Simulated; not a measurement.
# Y2Sb2Ni2Co, a composed functional: a self-consistent calculation at fixed positions

Program: an electronic-structure code (development build), plane waves with its own PAW datasets. The cell is a crystal's, with a point defect. It was generated, and needn't be a real material.

## Input

Lengths are in Å, energies in eV and positions fractional. Keys for the starting density, mixing and convergence are left out.

```yaml
crystal:
  lattice:
    - [-3.208212, 0.001701, 3.228568]
    - [3.274036, 0.021951, 3.294392]
    - [0.02025, 6.345472, 0.023652]
  atoms:
    - { symbol: "Y", position: [0.006219, 0.992736, 0.48467] }
    - { symbol: "Y", position: [0.497782, 0.518983, 0.985035] }
    - { symbol: Sb, position: [0.005649, 0.025072, 0.990546] }
    - { symbol: Sb, position: [0.501358, 0.501088, 0.507651] }
    - { symbol: Ni, position: [0.009546, 0.504765, 0.247451] }
    - { symbol: Ni, position: [0.494039, 0.985431, 0.741409] }
    - { symbol: Co, position: [0.493603, 0.990044, 0.289011] }
kpoints:
  mp_grid: { grid: [4, 4, 3], shift: [0.0, 0.5, 0.5] }
magnetization:
  spin_polarized: false
scf:
  occupations: { method: gaussian, width: 0.0149 }
  lower_state_search: "off"
hamiltonian:
  pseudopotentials: { kind: paw }
  xc: { exchange: r2scan, correlation: pbe }
basis:
  ecutwfc: 500
```

## Result

- Free energy: -37539.2420 eV per cell, -5362.7489 eV per atom (its zero depends on the PAW datasets)
- Energy extrapolated to zero smearing: -37539.2416 eV per cell
- Valence electrons: 105
- k-points at the start of the run: 24
- Spin: not polarised

Electrons near each atom are the smooth valence density's integral over a sphere (radii in Å: Y 1.40, Sb 1.40, Ni 1.38, Co 1.39). The spheres may overlap, only waves up to 11 Å⁻¹ are summed, and the values aren't ionic charges.

| Atom | Electrons |
|---|---|
| Y 1 | 9.12 |
| Y 2 | 8.96 |
| Sb 3 | 13.18 |
| Sb 4 | 13.25 |
| Ni 5 | 17.61 |
| Ni 6 | 17.68 |
| Co 7 | 16.67 |

Long-wave Fourier components of the smooth valence density, as its integral over the cell times exp(-iG·r), in electrons:

| h k l | d, Å | Re | Im |
|---|---|---|---|
| 0 0 1 | 6.345 | -4.52 | -14.0 |
| 0 1 0 | 4.644 | 14.8 | 2.40 |
| 1 0 0 | 4.551 | -14.8 | -2.87 |
| 0 1 1 | 3.765 | 3.23 | 13.7 |
| 0 1 -1 | 3.731 | 3.26 | -16.7 |
| 1 0 1 | 3.700 | 11.3 | -17.6 |
| 1 0 -1 | 3.697 | 13.1 | 17.3 |
| 1 1 0 | 3.261 | -11.1 | -4.48 |
| 1 -1 0 | 3.241 | -11.3 | 2.92 |
| 0 0 2 | 3.173 | -10.1 | 6.58 |
| 1 1 1 | 2.909 | 5.19 | 11.4 |
| 1 -1 -1 | 2.893 | 3.65 | -10.9 |
| 1 1 -1 | 2.892 | 1.45 | -14.6 |
| 1 -1 1 | 2.879 | 3.21 | 15.0 |

This state isn't known to be the ground state.
